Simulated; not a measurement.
# In2Ca4Al2, r2SCAN: a self-consistent calculation at fixed positions

Program: an electronic-structure code (development build), plane waves with its own PAW datasets. The cell is a known structure type with other elements put in, then strained and with its atoms displaced. It was generated, and needn't be a real material.

## Input

Lengths are in Å, energies in eV and positions fractional. Keys for the starting density, mixing and convergence are left out.

```yaml
crystal:
  lattice:
    - [3.664341, 0.021335, 0.068503]
    - [1.771148, -10.278711, 0.183319]
    - [-0.096373, 0.073324, -5.053012]
  atoms:
    - { symbol: In, position: [0.021117, 0.92185, 0.744502] }
    - { symbol: In, position: [0.97425, 0.087632, 0.243192] }
    - { symbol: Ca, position: [0.219017, 0.561766, 0.739923] }
    - { symbol: Ca, position: [0.761145, 0.434612, 0.244487] }
    - { symbol: Al, position: [0.812711, 0.395422, 0.761624] }
    - { symbol: Al, position: [0.200822, 0.598709, 0.250964] }
    - { symbol: Ca, position: [0.386008, 0.239393, 0.750497] }
    - { symbol: Ca, position: [0.627177, 0.758231, 0.249197] }
kpoints:
  mp_grid: { grid: [5, 2, 4], shift: [0.5, 0.5, 0.0] }
magnetization:
  spin_polarized: false
scf:
  occupations: { method: fermi_dirac, width: 0.0235 }
  lower_state_search: "off"
hamiltonian:
  pseudopotentials: { kind: paw }
  xc: r2scan
basis:
  ecutwfc: 500
```

## Result

- Free energy: -19582.7871 eV per cell, -2447.8484 eV per atom (its zero depends on the PAW datasets)
- Energy extrapolated to zero smearing: -19582.7822 eV per cell
- Valence electrons: 72
- k-points at the start of the run: 20
- Spin: not polarised

Electrons near each atom are the smooth valence density's integral over a sphere (radii in Å: In 1.40, Ca 1.40, Al 1.40). The spheres may overlap, only waves up to 11 Å⁻¹ are summed, and the values aren't ionic charges.

| Atom | Electrons |
|---|---|
| In 1 | 11.38 |
| In 2 | 11.38 |
| Ca 3 | 8.95 |
| Ca 4 | 8.97 |
| Al 5 | 2.58 |
| Al 6 | 2.58 |
| Ca 7 | 8.71 |
| Ca 8 | 8.68 |

Long-wave Fourier components of the smooth valence density, as its integral over the cell times exp(-iG·r), in electrons:

| h k l | d, Å | Re | Im |
|---|---|---|---|
| 0 1 0 | 10.286 | 0.84 | -0.91 |
| 0 2 0 | 5.143 | 7.24 | -0.58 |
| 0 0 1 | 5.049 | 0.05 | -0.01 |
| 0 1 -1 | 4.586 | -0.77 | -1.15 |
| 0 1 1 | 4.481 | 1.05 | -0.34 |
| 0 2 -1 | 3.657 | 6.22 | -1.09 |
| 1 0 0 | 3.613 | 10.5 | 0.70 |
| 1 1 0 | 3.598 | 10.9 | 0.30 |
| 0 2 1 | 3.551 | -6.34 | 0.99 |
| 0 3 0 | 3.429 | -6.04 | -0.17 |
| 1 -1 0 | 3.247 | 13.0 | -0.01 |
| 1 2 0 | 3.214 | 9.12 | -1.24 |
| 1 1 -1 | 2.990 | 23.0 | -0.33 |
| 1 0 -1 | 2.984 | -20.0 | 0.24 |

This state isn't known to be the ground state.
